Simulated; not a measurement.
# KAuF6, PBE with spin-orbit coupling: a self-consistent calculation at fixed positions

Program: an electronic-structure code (development build), plane waves with its own PAW datasets. The cell matches entry 1510146 of the Crystallography Open Database, at 1.014 times its volume per atom.

## Input

Lengths are in Å, energies in eV and positions fractional. Keys for the starting density, mixing and convergence are left out.

```yaml
crystal:
  lattice:
    - [3.765288, 2.173891, 2.449577]
    - [-3.765288, 2.173891, 2.449577]
    - [0.0, -4.347782, 2.449577]
  atoms:
    - { symbol: K, position: [0.5, 0.5001, 0.5] }
    - { symbol: Au, position: [0.0, 0.0, 0.0] }
    - { symbol: F, position: [0.2787, 0.2787, 0.9493] }
    - { symbol: F, position: [0.9493, 0.2787, 0.2787] }
    - { symbol: F, position: [0.2787, 0.9493, 0.2787] }
    - { symbol: F, position: [0.0507, 0.7213, 0.7213] }
    - { symbol: F, position: [0.7213, 0.7213, 0.0507] }
    - { symbol: F, position: [0.7213, 0.0507, 0.7213] }
kpoints:
  mp_grid: { grid: [4, 4, 4], shift: [0.0, 0.0, 0.0] }
magnetization:
  noncollinear: true
  spin_orbit: true
scf:
  occupations: { method: cold, width: 0.2267 }
hamiltonian:
  pseudopotentials: { kind: paw_fr }
  xc: pbe
basis:
  ecutwfc: 420
```

## Result

- Free energy: -19570.4395 eV per cell, -2446.3049 eV per atom (its zero depends on the PAW datasets)
- Energy extrapolated to zero smearing: -19570.4395 eV per cell
- Valence electrons: 70
- k-points at the start of the run: 24
- Spin: spinor wavefunctions, with every site's spin moment under 0.01 μB

Electrons near each atom are the smooth valence density's integral over a sphere (radii in Å: K 1.40, Au 1.40, F 0.96). The spheres may overlap, only waves up to 11 Å⁻¹ are summed, and the values aren't ionic charges.

| Atom | Electrons |
|---|---|
| K 1 | 7.81 |
| Au 2 | 18.87 |
| F 3 | 6.69 |
| F 4 | 6.69 |
| F 5 | 6.69 |
| F 6 | 6.69 |
| F 7 | 6.69 |
| F 8 | 6.69 |

Long-wave Fourier components of the smooth valence density, as the integral over the cell of the density times exp(-iG·r), in electrons:

| h k l | d, Å | Re | Im |
|---|---|---|---|
| 1 0 0 | 4.878 | 15.8 | 0.00 |
| 0 0 1 | 4.878 | 15.8 | 0.00 |
| 0 1 0 | 4.878 | 15.8 | 0.00 |
| 1 0 -1 | 3.765 | 19.8 | 0.00 |
| 1 -1 0 | 3.765 | 19.8 | 0.00 |
| 0 1 -1 | 3.765 | 19.8 | 0.00 |
| 1 1 0 | 3.201 | 9.81 | 0.00 |
| 0 1 1 | 3.201 | 9.81 | 0.00 |
| 1 0 1 | 3.201 | 9.81 | 0.00 |
| 1 1 -1 | 2.981 | 18.2 | 0.00 |
| 1 -1 -1 | 2.981 | 18.2 | 0.00 |
| 1 -1 1 | 2.981 | 18.2 | 0.00 |
| 1 1 1 | 2.450 | -23.4 | 0.00 |
| 2 0 0 | 2.439 | 3.01 | 0.00 |

This state isn't known to be the ground state.
